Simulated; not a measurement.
# Zn2GaCuSe4, LDA with spin-orbit coupling: a self-consistent calculation at fixed positions

Program: an electronic-structure code (development build), plane waves with its own PAW datasets. The cell is a known structure type with other elements put in, at an estimated volume. It was generated, and needn't be a real material.

## Input

Lengths are in Å, energies in eV and positions fractional. Keys for the starting density, mixing and convergence are left out.

```yaml
crystal:
  lattice:
    - [0.0, 5.55146, 0.0]
    - [5.55146, 0.0, 0.0]
    - [2.77573, 2.77573, -5.480081]
  atoms:
    - { symbol: Zn, position: [0.75, 0.25, 0.5] }
    - { symbol: Zn, position: [0.25, 0.75, 0.5] }
    - { symbol: Ga, position: [0.0, 0.0, 0.0] }
    - { symbol: Cu, position: [0.5, 0.5, 0.0] }
    - { symbol: Se, position: [0.62745, 0.62745, 0.25288] }
    - { symbol: Se, position: [0.37255, 0.88033, 0.74712] }
    - { symbol: Se, position: [0.11967, 0.11967, 0.25288] }
    - { symbol: Se, position: [0.88033, 0.37255, 0.74712] }
kpoints:
  mp_grid: { grid: [4, 4, 4], shift: [0.0, 0.0, 0.5] }
magnetization:
  noncollinear: true
  spin_orbit: true
scf:
  occupations: { method: fermi_dirac, width: 0.0167 }
hamiltonian:
  pseudopotentials: { kind: paw_fr }
  xc: lda
basis:
  ecutwfc: 420
```

## Result

- Free energy: -38293.8016 eV per cell, -4786.7252 eV per atom (its zero depends on the PAW datasets)
- Energy extrapolated to zero smearing: -38293.8016 eV per cell
- Valence electrons: 120
- k-points at the start of the run: 11
- Spin: spinor wavefunctions, with every site's spin moment under 0.01 μB

Electrons near each atom are the smooth valence density's integral over a sphere (radii in Å: Zn 1.40, Ga 1.40, Cu 1.40, Se 1.40). The spheres may overlap, only waves up to 11 Å⁻¹ are summed, and the values aren't ionic charges.

| Atom | Electrons |
|---|---|
| Zn 1 | 11.52 |
| Zn 2 | 11.52 |
| Ga 3 | 12.28 |
| Cu 4 | 18.61 |
| Se 5 | 15.19 |
| Se 6 | 15.19 |
| Se 7 | 15.19 |
| Se 8 | 15.19 |

Long-wave Fourier components of the smooth valence density, as its integral over the cell times exp(-iG·r), in electrons:

| h k l | d, Å | Re | Im |
|---|---|---|---|
| 0 0 1 | 5.480 | 6.63 | 0.00 |
| 0 1 0 | 4.952 | -5.10 | 0.00 |
| 0 1 1 | 4.952 | -5.10 | 0.00 |
| 1 0 0 | 4.952 | -5.10 | 0.00 |
| 1 0 1 | 4.952 | -5.10 | 0.00 |
| 1 1 1 | 3.925 | 7.32 | 0.00 |
| 1 -1 0 | 3.925 | 7.32 | 0.00 |
| 1 1 0 | 3.191 | 41.7 | -45.3 |
| 1 1 2 | 3.191 | 41.7 | 45.3 |
| 1 -1 1 | 3.191 | 41.7 | -45.3 |
| 1 -1 -1 | 3.191 | 41.7 | 45.3 |
| 0 1 2 | 3.052 | -6.42 | 0.00 |
| 0 1 -1 | 3.052 | -6.42 | 0.00 |
| 1 0 2 | 3.052 | -6.42 | 0.00 |

This state isn't known to be the ground state.
